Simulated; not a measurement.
# CsHgBr3, BLYP: a self-consistent calculation at fixed positions

Program: an electronic-structure code (development build), plane waves with its own PAW datasets. The cell is strained, with displaced atoms. It was generated, and needn't be a real material.

## Input

Lengths are in Å, energies in eV and positions fractional. Keys for the starting density, mixing and convergence are left out.

```yaml
crystal:
  lattice:
    - [5.721097, -0.00689, 0.048126]
    - [-0.00689, 5.704691, -0.074714]
    - [0.048126, -0.074714, 5.816161]
  atoms:
    - { symbol: Cs, position: [0.988634, 0.999025, 0.010973] }
    - { symbol: Hg, position: [0.499502, 0.492723, 0.502932] }
    - { symbol: Br, position: [0.017032, 0.502375, 0.499309] }
    - { symbol: Br, position: [0.505837, 0.991374, 0.508275] }
    - { symbol: Br, position: [0.499364, 0.495223, 0.004807] }
kpoints:
  mp_grid: { grid: [3, 3, 3], shift: [0.5, 0.0, 0.5] }
magnetization:
  spin_polarized: false
scf:
  occupations: { method: fermi_dirac }
  lower_state_search: "off"
hamiltonian:
  pseudopotentials: { kind: paw }
  xc: blyp
basis:
  ecutwfc: 420
```

## Result

- Free energy: -27919.6635 eV per cell, -5583.9327 eV per atom (its zero depends on the PAW datasets)
- Energy extrapolated to zero smearing: -27919.6481 eV per cell
- Valence electrons: 50
- k-points at the start of the run: 14
- Spin: not polarised

Electrons near each atom are the smooth valence density's integral over a sphere (radii in Å: Cs 1.40, Hg 1.40, Br 1.40). The spheres may overlap, only waves up to 11 Å⁻¹ are summed, and the values aren't ionic charges.

| Atom | Electrons |
|---|---|
| Cs 1 | 6.66 |
| Hg 2 | 18.38 |
| Br 3 | 6.03 |
| Br 4 | 6.02 |
| Br 5 | 6.02 |

Long-wave Fourier components of the smooth valence density, as its integral over the cell times exp(-iG·r), in electrons:

| h k l | d, Å | Re | Im |
|---|---|---|---|
| 0 0 1 | 5.814 | -16.5 | -0.03 |
| 1 0 0 | 5.721 | -16.5 | -0.02 |
| 0 1 0 | 5.703 | -16.4 | -0.53 |
| 0 1 -1 | 4.125 | 15.5 | 0.51 |
| 1 0 1 | 4.112 | 15.5 | -0.04 |
| 1 0 -1 | 4.044 | 15.4 | 1.39 |
| 1 -1 0 | 4.043 | 15.4 | 0.35 |
| 1 1 0 | 4.035 | 15.4 | 1.71 |
| 0 1 1 | 4.020 | 15.3 | 0.06 |
| 1 -1 1 | 3.367 | 0.51 | -0.19 |
| 1 1 -1 | 3.325 | 0.33 | -0.36 |
| 1 1 1 | 3.304 | 0.28 | -0.88 |
| 1 -1 -1 | 3.273 | 0.13 | 0.35 |
| 0 0 2 | 2.907 | 23.0 | -1.25 |

This state isn't known to be the ground state.
